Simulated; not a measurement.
# Yb4Au4Sb4, PBE: a self-consistent calculation at fixed positions

Program: an electronic-structure code (development build), plane waves with its own PAW datasets. The cell is strained, with displaced atoms. It was generated, and needn't be a real material.

## Input

Lengths are in Å, energies in eV and positions fractional. Keys for the starting density, mixing and convergence are left out.

```yaml
crystal:
  lattice:
    - [6.598881, 4.270254, 0.061622]
    - [-2.145477, 4.176464, 0.049448]
    - [0.010931, 0.108847, 8.046654]
  atoms:
    - { symbol: Yb, position: [0.999225, 0.995554, 0.244347] }
    - { symbol: Yb, position: [0.501272, 0.501437, 0.257562] }
    - { symbol: Yb, position: [0.001484, 0.995725, 0.748029] }
    - { symbol: Yb, position: [0.494316, 0.491251, 0.751102] }
    - { symbol: Au, position: [0.163218, 0.504051, 0.039827] }
    - { symbol: Au, position: [0.663618, 0.999696, 0.049236] }
    - { symbol: Au, position: [0.341489, 0.997305, 0.54204] }
    - { symbol: Au, position: [0.83467, 0.497147, 0.545251] }
    - { symbol: Sb, position: [0.162942, 0.489743, 0.480286] }
    - { symbol: Sb, position: [0.670159, 0.006088, 0.474884] }
    - { symbol: Sb, position: [0.342066, 0.002091, 0.979839] }
    - { symbol: Sb, position: [0.833814, 0.502413, 0.983805] }
kpoints:
  mp_grid: { grid: [3, 4, 3], shift: [0.0, 0.0, 0.0] }
magnetization:
  spin_polarized: false
scf:
  occupations: { method: fermi_dirac }
  lower_state_search: "off"
hamiltonian:
  pseudopotentials: { kind: paw }
  xc: pbe
basis:
  ecutwfc: 420
```

## Result

- Free energy: -133723.9556 eV per cell, -11143.6630 eV per atom (its zero depends on the PAW datasets)
- Energy extrapolated to zero smearing: -133723.7911 eV per cell
- Valence electrons: 232
- k-points at the start of the run: 19
- Spin: not polarised

Electrons near each atom are the smooth valence density's integral over a sphere (radii in Å: Yb 1.40, Au 1.40, Sb 1.40). The spheres may overlap, only waves up to 11 Å⁻¹ are summed, and the values aren't ionic charges.

| Atom | Electrons |
|---|---|
| Yb 1 | 22.02 |
| Yb 2 | 22.02 |
| Yb 3 | 22.00 |
| Yb 4 | 22.01 |
| Au 5 | 17.95 |
| Au 6 | 17.99 |
| Au 7 | 17.97 |
| Au 8 | 17.97 |
| Sb 9 | 13.27 |
| Sb 10 | 13.28 |
| Sb 11 | 13.27 |
| Sb 12 | 13.26 |

Long-wave Fourier components of the smooth valence density, as the integral over the cell of the density times exp(-iG·r), in electrons:

| h k l | d, Å | Re | Im |
|---|---|---|---|
| 0 0 1 | 8.045 | -0.36 | -0.88 |
| 1 0 0 | 7.820 | -0.66 | 0.38 |
| 1 0 1 | 5.648 | 3.38 | 0.04 |
| 1 0 -1 | 5.568 | -1.20 | -0.74 |
| 0 1 0 | 4.671 | 0.03 | -0.60 |
| 1 1 0 | 4.198 | 23.6 | 2.75 |
| 0 1 1 | 4.076 | 2.11 | 0.34 |
| 0 0 2 | 4.022 | 15.2 | -19.0 |
| 0 1 -1 | 4.004 | -0.27 | 2.70 |
| 2 0 0 | 3.910 | 28.7 | 1.68 |
| 1 -1 0 | 3.845 | 23.1 | -0.94 |
| 1 1 1 | 3.762 | 15.2 | 10.7 |
| 1 1 -1 | 3.683 | -16.6 | 10.2 |
| 1 0 2 | 3.598 | 1.39 | -3.30 |

This state isn't known to be the ground state.
